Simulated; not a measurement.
# Cr2F10Ca2, PBE +U: a self-consistent calculation at fixed positions

Program: an electronic-structure code (development build), plane waves with its own PAW datasets. The cell is a slab in vacuum. It was generated, and needn't be a real material.

## Input

Lengths are in Å, energies in eV and positions fractional. Keys for the starting density, mixing and convergence are left out.

```yaml
crystal:
  lattice:
    - [5.508372, 0.0, 0.0]
    - [2.198352, -5.154941, 0.0]
    - [0.0, 0.0, 19.944406]
  atoms:
    - { symbol: Cr, position: [0.15819, 0.156425, 0.14024], spin: 3.0 }
    - { symbol: Cr, position: [0.371903, 0.351219, 0.315312], spin: 3.0 }
    - { symbol: F, position: [0.01398, 0.944268, 0.180114] }
    - { symbol: F, position: [0.599249, 0.488105, 0.274069] }
    - { symbol: F, position: [0.310431, 0.368921, 0.107012] }
    - { symbol: F, position: [0.752451, 0.809383, 0.009089] }
    - { symbol: Ca, position: [0.536351, 0.596553, 0.066717] }
    - { symbol: Ca, position: [0.83435, 0.716367, 0.227367] }
    - { symbol: F, position: [0.494922, 0.888986, 0.155374] }
    - { symbol: F, position: [0.637547, 0.01651, 0.301049] }
    - { symbol: F, position: [0.853561, 0.440578, 0.135091] }
    - { symbol: F, position: [0.138988, 0.63676, 0.326157] }
    - { symbol: F, position: [0.170762, 0.99465, 0.060177] }
    - { symbol: F, position: [0.20871, 0.305513, 0.228368] }
kpoints:
  mp_grid: { grid: [4, 4, 1], shift: [0.5, 0.0, 0.0] }
magnetization:
  spin_polarized: true
scf:
  occupations: { method: fermi_dirac }
hamiltonian:
  pseudopotentials: { kind: paw }
  xc: pbe
  hubbard:
    sites: [{ species: Cr, l: d, u_eff: 3.34 }]
    projectors: all-electron-ortho-atomic
basis:
  ecutwfc: 420
```

## Result

- Free energy: -18480.9102 eV per cell, -1320.0650 eV per atom (its zero depends on the PAW datasets)
- Energy extrapolated to zero smearing: -18480.8302 eV per cell
- Valence electrons: 118
- k-points at the start of the run: 8
- Spin: collinear
- Total spin moment of the cell: about 6.0 μB

Electrons near each atom are the smooth valence density's integral over a sphere (radii in Å: Cr 1.40, F 0.96, Ca 1.40). The spheres may overlap, only waves up to 11 Å⁻¹ are summed, and the values aren't ionic charges. The spin moments are the program's own, from other spheres that don't overlap.

| Atom | Electrons | Spin moment, μB |
|---|---|---|
| Cr 1 | 14.85 | 2.24 |
| Cr 2 | 14.51 | 2.23 |
| F 3 | 6.77 | 0.01 |
| F 4 | 6.71 | -0.01 |
| F 5 | 6.76 | 0.01 |
| F 6 | 6.57 | -0.20 |
| Ca 7 | 8.51 | 0.00 |
| Ca 8 | 8.60 | 0.00 |
| F 9 | 6.77 | 0.00 |
| F 10 | 6.75 | 0.02 |
| F 11 | 6.82 | 0.01 |
| F 12 | 6.85 | 0.03 |
| F 13 | 6.73 | 0.00 |
| F 14 | 6.75 | 0.00 |

Long-wave Fourier components of the smooth valence density, as its integral over the cell times exp(-iG·r), in electrons:

| h k l | d, Å | Re | Im |
|---|---|---|---|
| 0 0 1 | 19.944 | 38.6 | -88.2 |
| 0 0 2 | 9.972 | -31.4 | -33.6 |
| 0 0 3 | 6.648 | 0.31 | -1.80 |
| 0 1 0 | 5.155 | -4.99 | -3.61 |
| 1 0 0 | 5.067 | -4.16 | -12.8 |
| 0 1 1 | 4.991 | -0.35 | 10.7 |
| 0 1 -1 | 4.991 | 16.3 | -2.63 |
| 0 0 4 | 4.986 | -6.54 | -21.7 |
| 1 0 1 | 4.911 | -7.91 | 1.01 |
| 1 0 -1 | 4.911 | 16.5 | -4.06 |
| 1 1 0 | 4.635 | -17.8 | 0.52 |
| 0 1 2 | 4.579 | 4.39 | -0.28 |
| 0 1 -2 | 4.579 | 10.7 | 20.9 |
| 1 0 2 | 4.517 | -6.61 | -6.70 |

This state isn't known to be the ground state.
